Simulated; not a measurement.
# Ta2Tl2O8, a composed functional: a self-consistent calculation at fixed positions

Program: an electronic-structure code (development build), plane waves with its own PAW datasets. The cell is a known structure type with other elements put in, then strained and with its atoms displaced. It was generated, and needn't be a real material.

## Input

Lengths are in Å, energies in eV and positions fractional. Keys for the starting density, mixing and convergence are left out.

```yaml
crystal:
  lattice:
    - [5.473767, 0.012807, 0.045293]
    - [0.013178, 5.589873, 0.102548]
    - [-0.548837, 0.09415, 5.527316]
  atoms:
    - { symbol: Ta, position: [0.250778, 0.297052, 0.003383] }
    - { symbol: Ta, position: [0.737739, 0.692024, 0.984152] }
    - { symbol: Tl, position: [0.258134, 0.765473, 0.498836] }
    - { symbol: Tl, position: [0.739526, 0.240567, 0.491869] }
    - { symbol: O, position: [0.514656, 0.436581, 0.265129] }
    - { symbol: O, position: [0.996547, 0.4244, 0.737844] }
    - { symbol: O, position: [0.51329, 0.57323, 0.750347] }
    - { symbol: O, position: [8.0e-06, 0.561903, 0.260598] }
    - { symbol: O, position: [0.090675, 0.081282, 0.244952] }
    - { symbol: O, position: [0.396272, 0.104253, 0.739613] }
    - { symbol: O, position: [0.912108, 0.921239, 0.745732] }
    - { symbol: O, position: [0.612106, 0.929431, 0.241602] }
kpoints:
  mp_grid: { grid: [4, 3, 3], shift: [0.5, 0.0, 0.0] }
magnetization:
  spin_polarized: false
scf:
  occupations: { method: fermi_dirac, width: 0.018 }
  lower_state_search: "off"
hamiltonian:
  pseudopotentials: { kind: paw }
  xc: { exchange: { rpw86: 0.18, b88: 0.82 }, correlation: pbe }
basis:
  ecutwfc: 420
```

## Result

- Free energy: -47491.4300 eV per cell, -3957.6192 eV per atom (its zero depends on the PAW datasets)
- Energy extrapolated to zero smearing: -47491.4300 eV per cell
- Valence electrons: 100
- k-points at the start of the run: 18
- Spin: not polarised

Electrons near each atom are the smooth valence density's integral over a sphere (radii in Å: Ta 1.40, Tl 1.40, O 0.95). The spheres may overlap, only waves up to 11 Å⁻¹ are summed, and the values aren't ionic charges.

| Atom | Electrons |
|---|---|
| Ta 1 | 11.02 |
| Ta 2 | 11.22 |
| Tl 3 | 11.10 |
| Tl 4 | 11.29 |
| O 5 | 5.70 |
| O 6 | 5.64 |
| O 7 | 5.76 |
| O 8 | 5.61 |
| O 9 | 5.56 |
| O 10 | 5.56 |
| O 11 | 5.54 |
| O 12 | 5.54 |

Long-wave Fourier components of the smooth valence density, as its integral over the cell times exp(-iG·r), in electrons:

| h k l | d, Å | Re | Im |
|---|---|---|---|
| 0 1 0 | 5.587 | -5.69 | -1.47 |
| 0 0 1 | 5.529 | -2.11 | 0.15 |
| 1 0 0 | 5.451 | -1.14 | 1.23 |
| 1 0 -1 | 4.071 | -0.10 | 0.29 |
| 0 1 1 | 4.002 | -6.38 | -0.27 |
| 1 1 0 | 3.918 | -3.40 | -1.60 |
| 1 -1 0 | 3.886 | 5.25 | -0.94 |
| 0 1 -1 | 3.862 | -4.48 | 0.69 |
| 1 0 1 | 3.717 | 0.45 | -0.02 |
| 1 -1 -1 | 3.322 | 28.0 | -0.96 |
| 1 1 -1 | 3.259 | -28.4 | 0.14 |
| 1 1 1 | 3.138 | -25.1 | -2.09 |
| 1 -1 1 | 3.054 | 27.3 | 2.97 |
| 0 2 0 | 2.794 | -2.47 | -0.93 |

This state isn't known to be the ground state.
